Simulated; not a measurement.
# YRbSe2, PBE0: a self-consistent calculation at fixed positions

Program: an electronic-structure code (development build), plane waves with its own PAW datasets. The cell is a known structure type with other elements put in, then strained and with its atoms displaced. It was generated, and needn't be a real material.

## Input

Lengths are in Å, energies in eV and positions fractional. Keys for the starting density, mixing and convergence are left out.

```yaml
crystal:
  lattice:
    - [4.244326, -0.001377, -0.003209]
    - [-2.123355, 3.67033, 0.002663]
    - [-0.005026, -2.444208, 7.686674]
  atoms:
    - { symbol: "Y", position: [0.48981, 0.992258, 0.487115] }
    - { symbol: Rb, position: [0.991712, 0.973541, 0.965544] }
    - { symbol: Se, position: [0.20724, 0.49372, 0.730081] }
    - { symbol: Se, position: [0.775351, 0.564295, 0.320916] }
kpoints:
  mp_grid: { grid: [3, 3, 2], shift: [0, 0, 0] }
magnetization:
  spin_polarized: false
scf:
  occupations: { method: fermi_dirac }
hamiltonian:
  pseudopotentials: { kind: paw }
  xc: pbe0
basis:
  ecutwfc: 420
```

## Result

The hybrid ran on the mesh above. Its free energy and density were then corrected to a 5×5×3 mesh, by adding the change that a PBE run showed between the two meshes.

- Free energy: -18068.5586 eV per cell, -4517.1397 eV per atom (its zero depends on the PAW datasets)
- Valence electrons: 52
- k-points at the start of the run: 10
- Spin: not polarised

Electrons near each atom are the smooth valence density's integral over a sphere (radii in Å: Y 1.40, Rb 1.40, Se 1.40). The spheres may overlap, only waves up to 11 Å⁻¹ are summed, and the values aren't ionic charges.

| Atom | Electrons |
|---|---|
| Y 1 | 8.72 |
| Rb 2 | 7.54 |
| Se 3 | 15.12 |
| Se 4 | 15.21 |

Long-wave Fourier components of the smooth valence density, as its integral over the cell times exp(-iG·r), in electrons:

| h k l | d, Å | Re | Im |
|---|---|---|---|
| 0 0 1 | 7.687 | -10.2 | 2.34 |
| 0 0 2 | 3.844 | -8.75 | 9.98 |
| 1 -1 0 | 3.630 | -0.91 | -0.63 |
| 1 0 0 | 3.627 | 4.16 | 0.16 |
| 0 1 -1 | 3.624 | 0.49 | -0.09 |
| 1 0 -1 | 3.501 | -12.5 | -6.03 |
| 1 -1 1 | 3.500 | -12.1 | -0.69 |
| 0 1 0 | 3.497 | -12.1 | 5.36 |
| 1 -1 -1 | 3.101 | 29.3 | 6.59 |
| 1 0 1 | 3.096 | 29.0 | -0.19 |
| 0 1 -2 | 3.095 | 30.4 | 1.19 |
| 1 0 -2 | 2.875 | 5.67 | 1.78 |
| 0 1 1 | 2.873 | 8.49 | -2.67 |
| 1 -1 2 | 2.872 | 10.2 | -0.60 |

This state isn't known to be the ground state.
